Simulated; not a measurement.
# Pb2Rh2, PBE: a self-consistent calculation at fixed positions

Program: an electronic-structure code (development build), plane waves with its own PAW datasets. The cell is a known structure type with other elements put in, at an estimated volume. It was generated, and needn't be a real material.

## Input

Lengths are in Å, energies in eV and positions fractional. Keys for the starting density, mixing and convergence are left out.

```yaml
crystal:
  lattice:
    - [4.022184, 0.0, 0.0]
    - [-2.011092, 3.483314, 0.0]
    - [0.0, 0.0, 5.606681]
  atoms:
    - { symbol: Pb, position: [0.3333, 0.6667, 0.25] }
    - { symbol: Pb, position: [0.6666, 0.3333, 0.75] }
    - { symbol: Rh, position: [0.0, 0.0, 0.0] }
    - { symbol: Rh, position: [0.0, 0.0, 0.5] }
kpoints:
  mp_grid: { grid: [5, 5, 3], shift: [0.0, 0.0, 0.5] }
magnetization:
  spin_polarized: false
scf:
  occupations: { method: cold, width: 0.0357 }
  lower_state_search: "off"
hamiltonian:
  pseudopotentials: { kind: paw }
  xc: pbe
basis:
  ecutwfc: 420
```

## Result

- Free energy: -36618.6064 eV per cell, -9154.6516 eV per atom (its zero depends on the PAW datasets)
- Energy extrapolated to zero smearing: -36618.6059 eV per cell
- Valence electrons: 62
- k-points at the start of the run: 18
- Spin: not polarised

Electrons near each atom are the smooth valence density's integral over a sphere (radii in Å: Pb 1.40, Rh 1.40). The spheres may overlap, only waves up to 11 Å⁻¹ are summed, and the values aren't ionic charges.

| Atom | Electrons |
|---|---|
| Pb 1 | 12.24 |
| Pb 2 | 12.24 |
| Rh 3 | 16.44 |
| Rh 4 | 16.44 |

Long-wave Fourier components of the smooth valence density, as the integral over the cell of the density times exp(-iG·r), in electrons:

| h k l | d, Å | Re | Im |
|---|---|---|---|
| 0 1 0 | 3.483 | 15.4 | 0.00 |
| 1 0 0 | 3.483 | 15.4 | 0.00 |
| 1 -1 0 | 3.483 | 15.4 | 0.00 |
| 0 1 1 | 2.959 | 12.7 | 0.00 |
| 0 1 -1 | 2.959 | -12.7 | 0.00 |
| 1 0 1 | 2.959 | -12.7 | 0.00 |
| 1 0 -1 | 2.959 | 12.7 | 0.00 |
| 1 -1 1 | 2.959 | 12.7 | 0.00 |
| 1 -1 -1 | 2.959 | -12.7 | 0.00 |
| 0 0 2 | 2.803 | 6.28 | 0.00 |
| 0 1 2 | 2.184 | 20.1 | 0.00 |
| 0 1 -2 | 2.184 | 20.1 | 0.00 |
| 1 0 2 | 2.184 | 20.1 | 0.00 |
| 1 0 -2 | 2.184 | 20.1 | 0.00 |

This state isn't known to be the ground state.
